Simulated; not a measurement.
# CaCl6Cu, PBE with spin-orbit coupling: a self-consistent calculation at fixed positions

Program: an electronic-structure code (development build), plane waves with its own PAW datasets. The cell is a known structure type with other elements put in, at an estimated volume. It was generated, and needn't be a real material.

## Input

Lengths are in Å, energies in eV and positions fractional. Keys for the starting density, mixing and convergence are left out.

```yaml
crystal:
  lattice:
    - [3.189883, 5.525038, 0.0]
    - [-3.189883, 5.525038, 0.0]
    - [-3.189883, 1.841675, 5.97821]
  atoms:
    - { symbol: Ca, position: [0.5, 0.0, 0.5] }
    - { symbol: Cl, position: [0.249, 0.846, 0.79] }
    - { symbol: Cl, position: [0.905, 0.459, 0.79] }
    - { symbol: Cl, position: [0.636, 0.115, 0.79] }
    - { symbol: Cl, position: [0.751, 0.154, 0.21] }
    - { symbol: Cl, position: [0.095, 0.541, 0.21] }
    - { symbol: Cl, position: [0.364, 0.885, 0.21] }
    - { symbol: Cu, position: [0.0, 0.0, 0.0], spin: 1, spin_axis: [0.5, 0.86603, 0.0] }
kpoints:
  mp_grid: { grid: [4, 4, 3], shift: [0.0, 0.0, 0.5] }
magnetization:
  noncollinear: true
  spin_orbit: true
scf:
  occupations: { method: fermi_dirac }
hamiltonian:
  pseudopotentials: { kind: paw_fr }
  xc: pbe
basis:
  ecutwfc: 420
```

## Result

- Free energy: -14926.2795 eV per cell, -1865.7849 eV per atom (its zero depends on the PAW datasets)
- Energy extrapolated to zero smearing: -14926.1345 eV per cell
- Valence electrons: 71
- k-points at the start of the run: 26
- Spin: spinor wavefunctions
- Total spin moment of the cell: about (0.9, 1.6, 0.0) μB

Electrons near each atom are the smooth valence density's integral over a sphere (radii in Å: Ca 1.40, Cl 1.28, Cu 1.40). The spheres may overlap, only waves up to 11 Å⁻¹ are summed, and the values aren't ionic charges. The spin moments are the program's own, under a smooth weight round each atom that overlaps its neighbours', so an atom can show some of a neighbour's spin and they needn't add up to the total.

| Atom | Electrons | Spin moment (x, y, z), μB |
|---|---|---|
| Ca 1 | 8.42 | 0.01, 0.02, 0.00 |
| Cl 2 | 6.14 | 0.08, 0.14, 0.00 |
| Cl 3 | 6.14 | 0.08, 0.14, 0.00 |
| Cl 4 | 6.14 | 0.08, 0.14, 0.00 |
| Cl 5 | 6.14 | 0.08, 0.14, 0.00 |
| Cl 6 | 6.14 | 0.08, 0.14, 0.00 |
| Cl 7 | 6.14 | 0.08, 0.14, 0.00 |
| Cu 8 | 18.61 | 0.29, 0.51, 0.00 |

Long-wave Fourier components of the smooth valence density, as its integral over the cell times exp(-iG·r), in electrons:

| h k l | d, Å | Re | Im |
|---|---|---|---|
| 0 0 1 | 5.978 | 18.1 | 0.00 |
| 1 1 0 | 5.280 | 11.2 | 0.00 |
| 0 1 1 | 5.280 | 11.2 | 0.00 |
| 1 0 0 | 5.280 | 11.2 | 0.00 |
| 0 1 0 | 4.704 | 27.6 | 0.00 |
| 1 0 -1 | 4.704 | 27.6 | 0.00 |
| 1 1 1 | 4.704 | 27.6 | 0.00 |
| 1 1 -1 | 3.482 | 19.1 | 0.00 |
| 0 1 2 | 3.482 | 19.1 | 0.00 |
| 1 0 1 | 3.482 | 19.1 | 0.00 |
| 1 -1 -1 | 3.190 | 9.83 | 0.00 |
| 1 2 1 | 3.190 | 9.83 | 0.00 |
| 2 1 0 | 3.190 | 9.83 | 0.00 |
| 0 1 -1 | 3.009 | 8.71 | 0.00 |

This state isn't known to be the ground state.
